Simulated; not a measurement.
# PdCl4Tl2Lu2Si2Au2, r2SCAN: a self-consistent calculation at fixed positions

Program: an electronic-structure code (development build), plane waves with its own PAW datasets. The cell is a stack of two films. It was generated, and needn't be a real material.

## Input

Lengths are in Å, energies in eV and positions fractional. Keys for the starting density, mixing and convergence are left out.

```yaml
crystal:
  lattice:
    - [7.320972, -0.03181, -0.011972]
    - [-0.018998, 4.362117, 0.017006]
    - [-0.01898, 0.045143, 11.735651]
  atoms:
    - { symbol: Pd, position: [0.952681, 0.429181, 0.078328] }
    - { symbol: Cl, position: [0.138688, 0.379456, 0.211804] }
    - { symbol: Cl, position: [0.169569, 0.420274, 0.564256] }
    - { symbol: Cl, position: [0.6984, 0.371174, 0.55625] }
    - { symbol: Cl, position: [0.724099, 0.415375, 0.217314] }
    - { symbol: Tl, position: [0.409637, 0.907084, 0.067374] }
    - { symbol: Tl, position: [0.926592, 0.902994, 0.379826] }
    - { symbol: Lu, position: [0.889036, 0.434812, 0.809154] }
    - { symbol: Lu, position: [0.369954, 0.487262, 0.808686] }
    - { symbol: Si, position: [0.182695, 0.952757, 0.898728] }
    - { symbol: Si, position: [0.603625, 0.985083, 0.906328] }
    - { symbol: Au, position: [0.104369, 0.953614, 0.700341] }
    - { symbol: Au, position: [0.662949, 0.957935, 0.69596] }
kpoints:
  mp_grid: { grid: [3, 4, 2], shift: [0.0, 0.5, 0.5] }
magnetization:
  spin_polarized: false
scf:
  occupations: { method: fermi_dirac }
  lower_state_search: "off"
hamiltonian:
  pseudopotentials: { kind: paw }
  xc: r2scan
basis:
  ecutwfc: 500
```

## Result

- Free energy: -91333.6938 eV per cell, -7025.6688 eV per atom (its zero depends on the PAW datasets)
- Energy extrapolated to zero smearing: -91333.5899 eV per cell
- Valence electrons: 168
- k-points at the start of the run: 12
- Spin: not polarised

Electrons near each atom are the smooth valence density's integral over a sphere (radii in Å: Pd 1.40, Cl 1.28, Tl 1.40, Lu 1.40, Si 1.40, Au 1.40). The spheres may overlap, only waves up to 11 Å⁻¹ are summed, and the values aren't ionic charges.

| Atom | Electrons |
|---|---|
| Pd 1 | 17.38 |
| Cl 2 | 6.41 |
| Cl 3 | 6.16 |
| Cl 4 | 6.20 |
| Cl 5 | 6.21 |
| Tl 6 | 11.36 |
| Tl 7 | 11.10 |
| Lu 8 | 22.68 |
| Lu 9 | 22.80 |
| Si 10 | 3.40 |
| Si 11 | 3.33 |
| Au 12 | 17.92 |
| Au 13 | 17.89 |

Long-wave Fourier components of the smooth valence density, as its integral over the cell times exp(-iG·r), in electrons:

| h k l | d, Å | Re | Im |
|---|---|---|---|
| 0 0 1 | 11.735 | 20.0 | 54.0 |
| 1 0 0 | 7.321 | 25.8 | 6.87 |
| 1 0 -1 | 6.220 | -6.72 | -1.14 |
| 1 0 1 | 6.202 | -0.25 | -15.0 |
| 0 0 2 | 5.868 | -42.5 | -8.43 |
| 1 0 -2 | 4.586 | -4.37 | -1.71 |
| 1 0 2 | 4.571 | -3.61 | -3.53 |
| 0 1 0 | 4.362 | -19.5 | -8.59 |
| 0 1 1 | 4.099 | -23.7 | -9.67 |
| 0 1 -1 | 4.078 | -23.5 | -1.62 |
| 0 0 3 | 3.912 | -13.2 | -42.3 |
| 1 -1 0 | 3.762 | -18.0 | 10.6 |
| 1 1 0 | 3.733 | -4.65 | -9.79 |
| 2 0 0 | 3.660 | 7.37 | 18.8 |

This state isn't known to be the ground state.
